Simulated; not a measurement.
# Zn4Eu8, PBE +U: a self-consistent calculation at fixed positions

Program: an electronic-structure code (development build), plane waves with its own PAW datasets. The cell is a known structure type with other elements put in, at an estimated volume. It was generated, and needn't be a real material.

## Input

Lengths are in Å, energies in eV and positions fractional. Keys for the starting density, mixing and convergence are left out.

```yaml
crystal:
  lattice:
    - [0.0, 0.0, 5.76962483]
    - [3.76169382, -3.76169382, 2.88481191]
    - [7.52338765, 7.52338765, -5.76962383]
  atoms:
    - { symbol: Zn, position: [0.25, 0.0, 0.0] }
    - { symbol: Zn, position: [0.25, 0.0, 0.5] }
    - { symbol: Zn, position: [0.75, 0.0, 0.0] }
    - { symbol: Zn, position: [0.75, 0.0, 0.5] }
    - { symbol: Eu, position: [0.658, 0.5, 0.408], spin: 7.0 }
    - { symbol: Eu, position: [0.658, 0.5, 0.908], spin: 7.0 }
    - { symbol: Eu, position: [0.158, 0.184, 0.25], spin: 7.0 }
    - { symbol: Eu, position: [0.158, 0.184, 0.75], spin: 7.0 }
    - { symbol: Eu, position: [0.342, 0.5, 0.092], spin: 7.0 }
    - { symbol: Eu, position: [0.342, 0.5, 0.592], spin: 7.0 }
    - { symbol: Eu, position: [0.842, 0.816, 0.25], spin: 7.0 }
    - { symbol: Eu, position: [0.842, 0.816, 0.75], spin: 7.0 }
kpoints:
  mp_grid: { grid: [4, 4, 2], shift: [0.0, 0.0, 0.0] }
magnetization:
  spin_polarized: true
scf:
  occupations: { method: fermi_dirac, width: 0.0132 }
hamiltonian:
  pseudopotentials: { kind: paw }
  xc: pbe
  hubbard:
    projectors: all-electron-ortho-atomic
    sites: [{ species: Eu, l: f, u_eff: 5.7 }]
basis:
  ecutwfc: 420
```

## Result

- Free energy: -83405.7214 eV per cell, -6950.4768 eV per atom (its zero depends on the PAW datasets)
- Energy extrapolated to zero smearing: -83405.7172 eV per cell
- Valence electrons: 184
- k-points at the start of the run: 12
- Spin: collinear
- Total spin moment of the cell: about 61.7 μB

Electrons near each atom are the smooth valence density's integral over a sphere (radii in Å: Zn 1.40, Eu 1.40). The spheres may overlap, only waves up to 11 Å⁻¹ are summed, and the values aren't ionic charges. The spin moments are the program's own, from other spheres that don't overlap.

| Atom | Electrons | Spin moment, μB |
|---|---|---|
| Zn 1 | 11.21 | 0.02 |
| Zn 2 | 11.21 | 0.02 |
| Zn 3 | 11.21 | 0.02 |
| Zn 4 | 11.21 | 0.02 |
| Eu 5 | 14.96 | 7.13 |
| Eu 6 | 14.96 | 7.13 |
| Eu 7 | 14.96 | 7.13 |
| Eu 8 | 14.96 | 7.13 |
| Eu 9 | 14.96 | 7.13 |
| Eu 10 | 14.96 | 7.13 |
| Eu 11 | 14.96 | 7.13 |
| Eu 12 | 14.96 | 7.13 |

Long-wave Fourier components of the smooth valence density, as its integral over the cell times exp(-iG·r), in electrons:

| h k l | d, Å | Re | Im |
|---|---|---|---|
| 0 0 2 | 5.320 | 9.36 | 0.00 |
| 0 1 0 | 5.320 | 9.36 | 0.00 |
| 0 1 2 | 3.762 | 0.44 | 0.00 |
| 0 1 -2 | 3.762 | 0.44 | 0.00 |
| 1 0 2 | 2.906 | -58.3 | 0.00 |
| 1 0 -4 | 2.906 | 58.3 | 0.00 |
| 1 1 2 | 2.906 | 58.3 | 0.00 |
| 1 1 -4 | 2.906 | -58.3 | 0.00 |
| 1 -1 -2 | 2.906 | -58.3 | 0.00 |
| 1 -1 0 | 2.906 | 58.3 | 0.00 |
| 1 2 0 | 2.906 | -58.3 | 0.00 |
| 1 2 -2 | 2.906 | 58.3 | 0.00 |
| 2 1 -2 | 2.885 | 42.6 | 0.00 |
| 0 0 4 | 2.660 | 42.4 | 0.00 |

This state isn't known to be the ground state.
